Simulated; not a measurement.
# F6Rh2, PBE: a self-consistent calculation at fixed positions

Program: an electronic-structure code (development build), plane waves with its own PAW datasets. The cell is strained, with displaced atoms. It was generated, and needn't be a real material.

## Input

Lengths are in Å, energies in eV and positions fractional. Keys for the starting density, mixing and convergence are left out.

```yaml
crystal:
  lattice:
    - [2.272264, -1.627375, -4.112401]
    - [0.000563, 2.792346, -4.110273]
    - [3.161922, 1.628193, 4.112212]
  atoms:
    - { symbol: F, position: [0.91423, 0.610534, 0.724443] }
    - { symbol: F, position: [0.240532, 0.917237, 0.757736] }
    - { symbol: F, position: [0.594953, 0.216298, 0.68061] }
    - { symbol: F, position: [0.067095, 0.4746, 0.257681] }
    - { symbol: F, position: [0.749873, 0.065637, 0.262908] }
    - { symbol: F, position: [0.370845, 0.682224, 0.193926] }
    - { symbol: Rh, position: [0.966705, 0.009572, 0.962668] }
    - { symbol: Rh, position: [0.425491, 0.533189, 0.440113] }
kpoints:
  mp_grid: { grid: [5, 5, 4], shift: [0.5, 0.5, 0.5] }
magnetization:
  spin_polarized: false
scf:
  occupations: { method: fermi_dirac }
  lower_state_search: "off"
hamiltonian:
  pseudopotentials: { kind: paw }
  xc: pbe
basis:
  ecutwfc: 420
```

## Result

- Free energy: -17647.8876 eV per cell, -2205.9859 eV per atom (its zero depends on the PAW datasets)
- Energy extrapolated to zero smearing: -17647.8698 eV per cell
- Valence electrons: 76
- k-points at the start of the run: 50
- Spin: not polarised

Electrons near each atom are the smooth valence density's integral over a sphere (radii in Å: F 0.96, Rh 1.40). The spheres may overlap, only waves up to 11 Å⁻¹ are summed, and the values aren't ionic charges.

| Atom | Electrons |
|---|---|
| F 1 | 6.70 |
| F 2 | 6.72 |
| F 3 | 6.71 |
| F 4 | 6.85 |
| F 5 | 6.62 |
| F 6 | 6.90 |
| Rh 7 | 16.46 |
| Rh 8 | 17.53 |

Long-wave Fourier components of the smooth valence density, as the integral over the cell of the density times exp(-iG·r), in electrons:

| h k l | d, Å | Re | Im |
|---|---|---|---|
| 0 0 1 | 4.616 | -1.42 | -1.99 |
| 1 1 -1 | 4.112 | -2.04 | -1.12 |
| 1 0 0 | 4.111 | 3.03 | -3.38 |
| 0 1 0 | 4.109 | -0.73 | 4.95 |
| 1 0 -1 | 3.657 | 24.2 | -2.58 |
| 1 1 0 | 3.655 | 25.2 | 11.4 |
| 0 1 -1 | 3.654 | 20.6 | -10.4 |
| 1 1 -2 | 2.699 | 15.2 | -8.91 |
| 0 1 1 | 2.698 | 18.7 | 10.6 |
| 1 0 1 | 2.697 | 14.1 | 7.27 |
| 2 1 -1 | 2.486 | 8.51 | 4.14 |
| 1 -1 0 | 2.485 | 0.47 | 7.28 |
| 1 2 -1 | 2.485 | 0.47 | -5.74 |
| 1 0 -2 | 2.330 | -3.67 | -3.37 |

This state isn't known to be the ground state.
